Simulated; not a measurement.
# C2Cl6F6Si2, r2SCAN: a self-consistent calculation at fixed positions

Program: an electronic-structure code (development build), plane waves with its own PAW datasets. The cell is strained, with displaced atoms. It was generated, and needn't be a real material.

## Input

Lengths are in Å, energies in eV and positions fractional. Keys for the starting density, mixing and convergence are left out.

```yaml
crystal:
  lattice:
    - [5.648316, 4.575002, 0.04407]
    - [5.589338, -4.501811, -0.002571]
    - [0.26302, -0.02906, -6.001096]
  atoms:
    - { symbol: C, position: [0.354634, 0.353798, 0.23813] }
    - { symbol: C, position: [0.643824, 0.649588, 0.75264] }
    - { symbol: Cl, position: [0.302542, 0.947446, 0.192023] }
    - { symbol: Cl, position: [0.04851, 0.700246, 0.809102] }
    - { symbol: Cl, position: [0.701834, 0.050226, 0.803767] }
    - { symbol: Cl, position: [0.947927, 0.29863, 0.195302] }
    - { symbol: F, position: [0.370905, 0.369004, 0.026407] }
    - { symbol: F, position: [0.631919, 0.6294, 0.976918] }
    - { symbol: Cl, position: [0.173359, 0.172442, 0.640085] }
    - { symbol: Cl, position: [0.825929, 0.826567, 0.36109] }
    - { symbol: Si, position: [0.186684, 0.193036, 0.318443] }
    - { symbol: Si, position: [0.808802, 0.809315, 0.68212] }
    - { symbol: F, position: [0.518672, 0.285949, 0.317804] }
    - { symbol: F, position: [0.712776, 0.479292, 0.682342] }
    - { symbol: F, position: [0.483184, 0.706684, 0.68256] }
    - { symbol: F, position: [0.290709, 0.520261, 0.31335] }
kpoints:
  mp_grid: { grid: [3, 3, 3], shift: [0.5, 0.0, 0.0] }
magnetization:
  spin_polarized: false
scf:
  occupations: { method: fermi_dirac }
  lower_state_search: "off"
hamiltonian:
  pseudopotentials: { kind: paw }
  xc: r2scan
basis:
  ecutwfc: 500
```

## Result

- Free energy: -13147.0043 eV per cell, -821.6878 eV per atom (its zero depends on the PAW datasets)
- Energy extrapolated to zero smearing: -13147.0043 eV per cell
- Valence electrons: 100
- k-points at the start of the run: 14
- Spin: not polarised

Electrons near each atom are the smooth valence density's integral over a sphere (radii in Å: C 1.06, Cl 1.28, F 0.96, Si 1.40). The spheres may overlap, only waves up to 11 Å⁻¹ are summed, and the values aren't ionic charges.

| Atom | Electrons |
|---|---|
| C 1 | 6.46 |
| C 2 | 6.35 |
| Cl 3 | 6.38 |
| Cl 4 | 6.41 |
| Cl 5 | 6.42 |
| Cl 6 | 6.42 |
| F 7 | 6.98 |
| F 8 | 6.90 |
| Cl 9 | 6.39 |
| Cl 10 | 6.40 |
| Si 11 | 5.18 |
| Si 12 | 5.31 |
| F 13 | 6.96 |
| F 14 | 6.95 |
| F 15 | 7.03 |
| F 16 | 6.97 |

Long-wave Fourier components of the smooth valence density, as its integral over the cell times exp(-iG·r), in electrons:

| h k l | d, Å | Re | Im |
|---|---|---|---|
| 1 0 0 | 7.105 | -14.0 | 0.41 |
| 0 1 0 | 7.012 | -14.0 | -0.02 |
| 0 0 1 | 6.002 | 0.88 | -0.19 |
| 1 1 0 | 5.614 | -3.53 | -0.02 |
| 0 1 1 | 4.636 | -22.3 | 0.14 |
| 1 0 1 | 4.625 | -22.4 | -0.07 |
| 1 0 -1 | 4.546 | 15.0 | -0.68 |
| 1 -1 0 | 4.538 | 23.7 | -0.03 |
| 0 1 -1 | 4.487 | 14.5 | 0.07 |
| 1 1 1 | 4.185 | 13.8 | 0.17 |
| 1 1 -1 | 4.020 | -13.4 | 0.26 |
| 1 -1 -1 | 3.638 | 0.14 | -0.43 |
| 1 -1 1 | 3.602 | 0.48 | 0.12 |
| 2 0 0 | 3.553 | -8.03 | 0.33 |

This state isn't known to be the ground state.
